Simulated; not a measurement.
# VP2K4, r2SCAN with spin-orbit coupling: a self-consistent calculation at fixed positions

Program: an electronic-structure code (development build), plane waves with its own PAW datasets. The cell is a known structure type with other elements put in, then strained and with its atoms displaced. It was generated, and needn't be a real material.

## Input

Lengths are in Å, energies in eV and positions fractional. Keys for the starting density, mixing and convergence are left out.

```yaml
crystal:
  lattice:
    - [5.470466, 0.072736, 0.08945]
    - [-2.672242, 4.855805, 0.009006]
    - [0.095408, -3.166141, 8.658982]
  atoms:
    - { symbol: V, position: [0.986777, 0.998665, 0.997694], spin: 2, spin_axis: [-0.63379, -0.72884, 0.25904] }
    - { symbol: P, position: [0.109146, 0.153815, 0.243351] }
    - { symbol: P, position: [0.89578, 0.822023, 0.733717] }
    - { symbol: K, position: [0.377632, 0.76559, 0.16185] }
    - { symbol: K, position: [0.644909, 0.223741, 0.829468] }
    - { symbol: K, position: [0.211444, 0.430753, 0.630793] }
    - { symbol: K, position: [0.79039, 0.615893, 0.381537] }
kpoints:
  mp_grid: { grid: [4, 4, 2], shift: [0.0, 0.5, 0.5] }
magnetization:
  noncollinear: true
  spin_orbit: true
scf:
  occupations: { method: fermi_dirac }
hamiltonian:
  pseudopotentials: { kind: paw_fr }
  xc: r2scan
basis:
  ecutwfc: 500
```

## Result

- Free energy: -10603.8750 eV per cell, -1514.8393 eV per atom (its zero depends on the PAW datasets)
- Energy extrapolated to zero smearing: -10603.8715 eV per cell
- Valence electrons: 59
- k-points at the start of the run: 32
- Spin: spinor wavefunctions
- Total spin moment of the cell: about (-1.9, -2.2, 0.8) μB

Electrons near each atom are the smooth valence density's integral over a sphere (radii in Å: V 1.40, P 1.39, K 1.40). The spheres may overlap, only waves up to 11 Å⁻¹ are summed, and the values aren't ionic charges. The spin moments are the program's own, under a smooth weight round each atom that overlaps its neighbours', so an atom can show some of a neighbour's spin and they needn't add up to the total.

| Atom | Electrons | Spin moment (x, y, z), μB |
|---|---|---|
| V 1 | 12.20 | -1.42, -1.64, 0.58 |
| P 2 | 4.59 | 0.05, 0.06, -0.02 |
| P 3 | 4.51 | 0.05, 0.06, -0.02 |
| K 4 | 7.86 | -0.02, -0.02, 0.01 |
| K 5 | 7.87 | -0.02, -0.02, 0.01 |
| K 6 | 7.85 | 0.01, 0.01, 0.00 |
| K 7 | 7.85 | 0.01, 0.01, 0.00 |

Long-wave Fourier components of the smooth valence density, as its integral over the cell times exp(-iG·r), in electrons:

| h k l | d, Å | Re | Im |
|---|---|---|---|
| 0 0 1 | 8.690 | 8.61 | 0.84 |
| 0 1 -1 | 4.788 | 8.94 | -0.41 |
| 1 0 0 | 4.777 | 10.7 | 1.43 |
| 1 -1 0 | 4.631 | 10.5 | 1.92 |
| 0 1 0 | 4.611 | 4.70 | 2.03 |
| 1 0 -1 | 4.469 | 7.10 | -0.40 |
| 1 -1 1 | 4.463 | 1.73 | -0.37 |
| 0 0 2 | 4.345 | -2.85 | -1.08 |
| 1 0 1 | 3.951 | 0.05 | 0.99 |
| 0 1 -2 | 3.872 | 1.76 | -0.21 |
| 1 -1 -1 | 3.792 | 1.72 | 3.32 |
| 0 1 1 | 3.605 | 26.8 | -1.91 |
| 1 -1 2 | 3.530 | 25.6 | 0.87 |
| 1 0 -2 | 3.475 | 27.2 | 0.55 |

This state isn't known to be the ground state.
